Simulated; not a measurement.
# HgAs2O6, r2SCAN: a self-consistent calculation at fixed positions

Program: an electronic-structure code (development build), plane waves with its own PAW datasets. The cell is disordered. It was generated, and needn't be a real material.

## Input

Lengths are in Å, energies in eV and positions fractional. Keys for the starting density, mixing and convergence are left out.

```yaml
crystal:
  lattice:
    - [4.663776, -0.097516, -0.293276]
    - [1.020069, 5.244148, -0.46751]
    - [-0.958968, -0.981916, 4.505009]
  atoms:
    - { symbol: Hg, position: [0.01525, 0.652456, 0.412197] }
    - { symbol: As, position: [0.031084, 0.338842, 0.799104] }
    - { symbol: As, position: [0.778354, 0.976095, 0.93096] }
    - { symbol: O, position: [0.412716, 0.296897, 0.223452] }
    - { symbol: O, position: [0.280555, 0.953766, 0.921655] }
    - { symbol: O, position: [0.525583, 0.376616, 0.807115] }
    - { symbol: O, position: [0.410172, 0.759216, 0.228458] }
    - { symbol: O, position: [0.570052, 0.599113, 0.565147] }
    - { symbol: O, position: [0.680001, 0.060925, 0.441257] }
kpoints:
  mp_grid: { grid: [4, 4, 4], shift: [0.0, 0.0, 0.5] }
magnetization:
  spin_polarized: false
scf:
  occupations: { method: fermi_dirac }
  lower_state_search: "off"
hamiltonian:
  pseudopotentials: { kind: paw }
  xc: r2scan
basis:
  ecutwfc: 500
```

## Result

- Free energy: -26943.5932 eV per cell, -2993.7326 eV per atom (its zero depends on the PAW datasets)
- Energy extrapolated to zero smearing: -26943.5043 eV per cell
- Valence electrons: 86
- k-points at the start of the run: 32
- Spin: not polarised

Electrons near each atom are the smooth valence density's integral over a sphere (radii in Å: Hg 1.40, As 1.40, O 0.95). The spheres may overlap, only waves up to 11 Å⁻¹ are summed, and the values aren't ionic charges.

| Atom | Electrons |
|---|---|
| Hg 1 | 18.48 |
| As 2 | 13.65 |
| As 3 | 13.54 |
| O 4 | 5.33 |
| O 5 | 5.42 |
| O 6 | 5.37 |
| O 7 | 5.30 |
| O 8 | 5.37 |
| O 9 | 5.38 |

Long-wave Fourier components of the smooth valence density, as the integral over the cell of the density times exp(-iG·r), in electrons:

| h k l | d, Å | Re | Im |
|---|---|---|---|
| 0 1 0 | 5.045 | -3.13 | 3.91 |
| 1 0 0 | 4.492 | 7.84 | 5.12 |
| 0 0 1 | 4.346 | -0.52 | 5.43 |
| 0 1 -1 | 3.913 | 1.80 | -13.0 |
| 1 1 0 | 3.533 | -6.51 | 14.1 |
| 1 0 -1 | 3.530 | 1.11 | -6.04 |
| 1 1 -1 | 3.453 | -8.61 | -6.98 |
| 1 -1 0 | 3.201 | -6.43 | 6.25 |
| 0 1 1 | 2.897 | 27.9 | -10.4 |
| 1 0 1 | 2.832 | -8.97 | 4.99 |
| 1 -1 1 | 2.619 | -3.73 | 15.3 |
| 1 -1 -1 | 2.538 | 16.1 | 4.87 |
| 0 2 -1 | 2.530 | 23.0 | 13.0 |
| 0 2 0 | 2.522 | 1.25 | 2.69 |

This state isn't known to be the ground state.
